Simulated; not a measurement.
# Tb4O8Cd4, PBE: a self-consistent calculation at fixed positions

Program: an electronic-structure code (development build), plane waves with its own PAW datasets. The cell is a known structure type with other elements put in, then strained and with its atoms displaced. It was generated, and needn't be a real material.

## Input

Lengths are in Å, energies in eV and positions fractional. Keys for the starting density, mixing and convergence are left out.

```yaml
crystal:
  lattice:
    - [6.266194, 0.018777, 0.009903]
    - [0.02216, 7.300743, -0.02593]
    - [0.009187, -0.020383, 5.748923]
  atoms:
    - { symbol: Tb, position: [0.410562, 0.135351, 0.493655] }
    - { symbol: Tb, position: [0.582573, 0.865388, 0.000531] }
    - { symbol: Tb, position: [0.079369, 0.629394, 0.00751] }
    - { symbol: Tb, position: [0.912457, 0.394679, 0.498087] }
    - { symbol: O, position: [0.091677, 0.10387, 0.370294] }
    - { symbol: O, position: [0.92257, 0.884423, 0.844166] }
    - { symbol: O, position: [0.426772, 0.617197, 0.878336] }
    - { symbol: O, position: [0.557125, 0.391881, 0.394309] }
    - { symbol: Cd, position: [0.07763, 0.134021, 0.991285] }
    - { symbol: Cd, position: [0.927609, 0.868901, 0.492585] }
    - { symbol: Cd, position: [0.419195, 0.617436, 0.499127] }
    - { symbol: Cd, position: [0.560055, 0.369703, 0.002909] }
    - { symbol: O, position: [0.399303, 0.140178, 0.898563] }
    - { symbol: O, position: [0.590353, 0.840442, 0.397695] }
    - { symbol: O, position: [0.085257, 0.641334, 0.389867] }
    - { symbol: O, position: [0.907125, 0.365609, 0.890863] }
kpoints:
  mp_grid: { grid: [3, 3, 3], shift: [0.0, 0.0, 0.5] }
magnetization:
  spin_polarized: false
scf:
  occupations: { method: fermi_dirac }
  lower_state_search: "off"
hamiltonian:
  pseudopotentials: { kind: paw }
  xc: pbe
basis:
  ecutwfc: 420
```

## Result

- Free energy: -77321.6325 eV per cell, -4832.6020 eV per atom (its zero depends on the PAW datasets)
- Energy extrapolated to zero smearing: -77319.9757 eV per cell
- Valence electrons: 204
- k-points at the start of the run: 14
- Spin: not polarised

Electrons near each atom are the smooth valence density's integral over a sphere (radii in Å: Tb 1.40, O 0.95, Cd 1.40). The spheres may overlap, only waves up to 11 Å⁻¹ are summed, and the values aren't ionic charges.

| Atom | Electrons |
|---|---|
| Tb 1 | 17.10 |
| Tb 2 | 17.04 |
| Tb 3 | 17.07 |
| Tb 4 | 17.03 |
| O 5 | 5.68 |
| O 6 | 5.69 |
| O 7 | 5.71 |
| O 8 | 5.75 |
| Cd 9 | 18.98 |
| Cd 10 | 19.15 |
| Cd 11 | 19.19 |
| Cd 12 | 18.95 |
| O 13 | 5.70 |
| O 14 | 5.67 |
| O 15 | 5.75 |
| O 16 | 5.67 |

Long-wave Fourier components of the smooth valence density, as its integral over the cell times exp(-iG·r), in electrons:

| h k l | d, Å | Re | Im |
|---|---|---|---|
| 0 1 0 | 7.301 | -4.58 | 1.74 |
| 1 0 0 | 6.266 | -0.48 | -3.55 |
| 0 0 1 | 5.749 | -1.06 | -0.99 |
| 1 1 0 | 4.769 | 4.55 | 2.26 |
| 1 -1 0 | 4.741 | 12.7 | -4.00 |
| 0 1 -1 | 4.532 | 0.72 | -9.87 |
| 0 1 1 | 4.501 | 3.82 | -8.28 |
| 1 0 1 | 4.243 | -2.08 | 0.03 |
| 1 0 -1 | 4.229 | 0.11 | -1.38 |
| 1 1 -1 | 3.675 | -2.09 | -4.15 |
| 1 -1 1 | 3.670 | -2.97 | 3.83 |
| 1 1 1 | 3.667 | -0.02 | -2.25 |
| 0 2 0 | 3.650 | -4.46 | -0.53 |
| 1 -1 -1 | 3.645 | 0.92 | 2.39 |

This state isn't known to be the ground state.
